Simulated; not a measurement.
# ScCo3B2, LDA +U: a self-consistent calculation at fixed positions

Program: an electronic-structure code (development build), plane waves with its own PAW datasets. The cell is strained, with displaced atoms. It was generated, and needn't be a real material.

## Input

Lengths are in Å, energies in eV and positions fractional. Keys for the starting density, mixing and convergence are left out.

```yaml
crystal:
  lattice:
    - [4.916687, 0.01719, 0.021648]
    - [-2.443456, 4.265625, -0.012467]
    - [0.013182, -0.001155, 2.995387]
  atoms:
    - { symbol: Sc, position: [0.02099, 0.008874, 0.986529] }
    - { symbol: Co, position: [0.494961, 0.997347, 0.496075] }
    - { symbol: Co, position: [0.532852, 0.5329, 0.475688] }
    - { symbol: Co, position: [0.987514, 0.508478, 0.50824] }
    - { symbol: B, position: [0.319934, 0.657194, 0.954794] }
    - { symbol: B, position: [0.661501, 0.348534, 0.020387] }
kpoints:
  mp_grid: { grid: [4, 4, 6], shift: [0.5, 0.0, 0.5] }
magnetization:
  spin_polarized: false
scf:
  occupations: { method: fermi_dirac }
  lower_state_search: "off"
hamiltonian:
  pseudopotentials: { kind: paw }
  xc: lda
  hubbard:
    projectors: all-electron-ortho-atomic
    sites: [{ species: Co, l: d, u_eff: 5.2 }]
basis:
  ecutwfc: 420
```

## Result

- Free energy: -17567.8075 eV per cell, -2927.9679 eV per atom (its zero depends on the PAW datasets)
- Energy extrapolated to zero smearing: -17567.7618 eV per cell
- Valence electrons: 68
- k-points at the start of the run: 48
- Spin: not polarised

Electrons near each atom are the smooth valence density's integral over a sphere (radii in Å: Sc 1.40, Co 1.39, B 1.15). The spheres may overlap, only waves up to 11 Å⁻¹ are summed, and the values aren't ionic charges.

| Atom | Electrons |
|---|---|
| Sc 1 | 9.51 |
| Co 2 | 17.43 |
| Co 3 | 17.61 |
| Co 4 | 17.58 |
| B 5 | 3.02 |
| B 6 | 3.11 |

Eigenvalues of the Hubbard occupation matrices (for one spin):

- Co 2 3d: 0.69 0.73 0.79 0.88 0.91
- Co 3 3d: 0.71 0.73 0.79 0.88 0.90
- Co 4 3d: 0.71 0.73 0.79 0.88 0.90

Long-wave Fourier components of the smooth valence density, as its integral over the cell times exp(-iG·r), in electrons:

| h k l | d, Å | Re | Im |
|---|---|---|---|
| 1 0 0 | 4.275 | -8.24 | 2.50 |
| 0 1 0 | 4.274 | -8.50 | 3.62 |
| 1 -1 0 | 4.249 | -8.24 | -2.90 |
| 0 0 1 | 2.995 | -29.0 | -0.84 |
| 1 1 0 | 2.473 | -5.38 | -6.26 |
| 1 0 1 | 2.461 | 16.0 | -0.56 |
| 2 -1 0 | 2.458 | -4.03 | -0.33 |
| 1 -2 0 | 2.458 | -4.34 | -0.16 |
| 1 -1 1 | 2.458 | 15.4 | -0.54 |
| 0 1 -1 | 2.454 | 15.0 | -4.57 |
| 0 1 1 | 2.452 | 15.0 | -2.18 |
| 1 0 -1 | 2.445 | 14.5 | -6.43 |
| 1 -1 -1 | 2.439 | 15.8 | 2.85 |
| 2 0 0 | 2.137 | 32.9 | -3.05 |

This state isn't known to be the ground state.
